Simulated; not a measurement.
# ZnAl17N18, PBE: a self-consistent calculation at fixed positions

Program: an electronic-structure code (development build), plane waves with its own PAW datasets. The cell is a crystal's, with a point defect. It was generated, and needn't be a real material.

## Input

Lengths are in Å, energies in eV and positions fractional. Keys for the starting density, mixing and convergence are left out.

```yaml
crystal:
  lattice:
    - [9.29621058, 0.0, 0.0]
    - [-4.64810529, 8.05075452, 0.0]
    - [0.0, 0.0, 5.00446003]
  atoms:
    - { symbol: Zn, position: [0.111111111, 0.888888889, 0.0] }
    - { symbol: Al, position: [0.111111111, 0.222222222, 0.0] }
    - { symbol: Al, position: [0.111111111, 0.555555556, 0.0] }
    - { symbol: Al, position: [0.444444444, 0.888888889, 0.0] }
    - { symbol: Al, position: [0.444444444, 0.222222222, 0.0] }
    - { symbol: Al, position: [0.444444444, 0.555555556, 0.0] }
    - { symbol: Al, position: [0.777777778, 0.888888889, 0.0] }
    - { symbol: Al, position: [0.777777778, 0.222222222, 0.0] }
    - { symbol: Al, position: [0.777777778, 0.555555556, 0.0] }
    - { symbol: Al, position: [0.222222222, 0.777777778, 0.5] }
    - { symbol: Al, position: [0.222222222, 0.111111111, 0.5] }
    - { symbol: Al, position: [0.222222222, 0.444444444, 0.5] }
    - { symbol: Al, position: [0.555555556, 0.777777778, 0.5] }
    - { symbol: Al, position: [0.555555556, 0.111111111, 0.5] }
    - { symbol: Al, position: [0.555555556, 0.444444444, 0.5] }
    - { symbol: Al, position: [0.888888889, 0.777777778, 0.5] }
    - { symbol: Al, position: [0.888888889, 0.111111111, 0.5] }
    - { symbol: Al, position: [0.888888889, 0.444444444, 0.5] }
    - { symbol: "N", position: [0.111111111, 0.888888889, 0.387061944], spin: 0.25 }
    - { symbol: "N", position: [0.111111111, 0.222222222, 0.379] }
    - { symbol: "N", position: [0.111111111, 0.555555556, 0.379] }
    - { symbol: "N", position: [0.444444444, 0.888888889, 0.379] }
    - { symbol: "N", position: [0.444444444, 0.222222222, 0.379] }
    - { symbol: "N", position: [0.444444444, 0.555555556, 0.379] }
    - { symbol: "N", position: [0.777777778, 0.888888889, 0.379] }
    - { symbol: "N", position: [0.777777778, 0.222222222, 0.379] }
    - { symbol: "N", position: [0.777777778, 0.555555556, 0.379] }
    - { symbol: "N", position: [0.224595663, 0.775404337, 0.876415323], spin: 0.25 }
    - { symbol: "N", position: [0.224595663, 0.115857993, 0.876415323], spin: 0.25 }
    - { symbol: "N", position: [0.222222222, 0.444444444, 0.879] }
    - { symbol: "N", position: [0.555555556, 0.777777778, 0.879] }
    - { symbol: "N", position: [0.555555556, 0.111111111, 0.879] }
    - { symbol: "N", position: [0.555555556, 0.444444444, 0.879] }
    - { symbol: "N", position: [0.884142007, 0.775404337, 0.876415323], spin: 0.25 }
    - { symbol: "N", position: [0.888888889, 0.111111111, 0.879] }
    - { symbol: "N", position: [0.888888889, 0.444444444, 0.879] }
kpoints:
  mp_grid: { grid: [3, 3, 4], shift: [0.0, 0.0, 0.0] }
magnetization:
  spin_polarized: true
scf:
  occupations: { method: fermi_dirac }
hamiltonian:
  pseudopotentials: { kind: paw }
  xc: pbe
basis:
  ecutwfc: 420
```

## Result

- Free energy: -19413.2630 eV per cell, -539.2573 eV per atom (its zero depends on the PAW datasets)
- Energy extrapolated to zero smearing: -19413.1527 eV per cell
- Valence electrons: 153
- k-points at the start of the run: 10
- Spin: collinear, with every site's spin moment under 0.01 μB

Electrons near each atom are the smooth valence density's integral over a sphere (radii in Å: Zn 1.40, Al 1.40, N 1.02). The spheres may overlap, only waves up to 11 Å⁻¹ are summed, and the values aren't ionic charges.

| Atom | Electrons |
|---|---|
| Zn 1 | 12.34 |
| Al 2 | 3.49 |
| Al 3 | 3.49 |
| Al 4 | 3.49 |
| Al 5 | 3.48 |
| Al 6 | 3.45 |
| Al 7 | 3.49 |
| Al 8 | 3.46 |
| Al 9 | 3.48 |
| Al 10 | 3.51 |
| Al 11 | 3.50 |
| Al 12 | 3.46 |
| Al 13 | 3.46 |
| Al 14 | 3.46 |
| Al 15 | 3.46 |
| Al 16 | 3.50 |
| Al 17 | 3.46 |
| Al 18 | 3.46 |
| N 19 | 5.12 |
| N 20 | 5.18 |
| N 21 | 5.18 |
| N 22 | 5.18 |
| N 23 | 5.18 |
| N 24 | 5.18 |
| N 25 | 5.18 |
| N 26 | 5.18 |
| N 27 | 5.18 |
| N 28 | 5.13 |
| N 29 | 5.13 |
| N 30 | 5.18 |
| N 31 | 5.18 |
| N 32 | 5.18 |
| N 33 | 5.18 |
| N 34 | 5.13 |
| N 35 | 5.18 |
| N 36 | 5.18 |

Long-wave Fourier components of the smooth valence density, as its integral over the cell times exp(-iG·r), in electrons:

| h k l | d, Å | Re | Im |
|---|---|---|---|
| 0 1 0 | 8.051 | 6.59 | 5.64 |
| 1 0 0 | 8.051 | 6.59 | -5.64 |
| 1 -1 0 | 8.051 | 1.59 | -8.52 |
| 0 0 1 | 5.005 | 8.36 | 0.33 |
| 1 1 0 | 4.648 | 8.27 | 0.00 |
| 1 -2 0 | 4.648 | -4.13 | -7.16 |
| 2 -1 0 | 4.648 | -4.13 | -7.16 |
| 0 1 1 | 4.250 | 6.09 | 5.29 |
| 0 1 -1 | 4.250 | 6.33 | 5.22 |
| 1 0 1 | 4.250 | 6.33 | -5.22 |
| 1 0 -1 | 4.250 | 6.09 | -5.29 |
| 1 -1 1 | 4.250 | 1.54 | -7.92 |
| 1 -1 -1 | 4.250 | 1.36 | -8.09 |
| 0 2 0 | 4.025 | 1.13 | 8.03 |

This state isn't known to be the ground state.
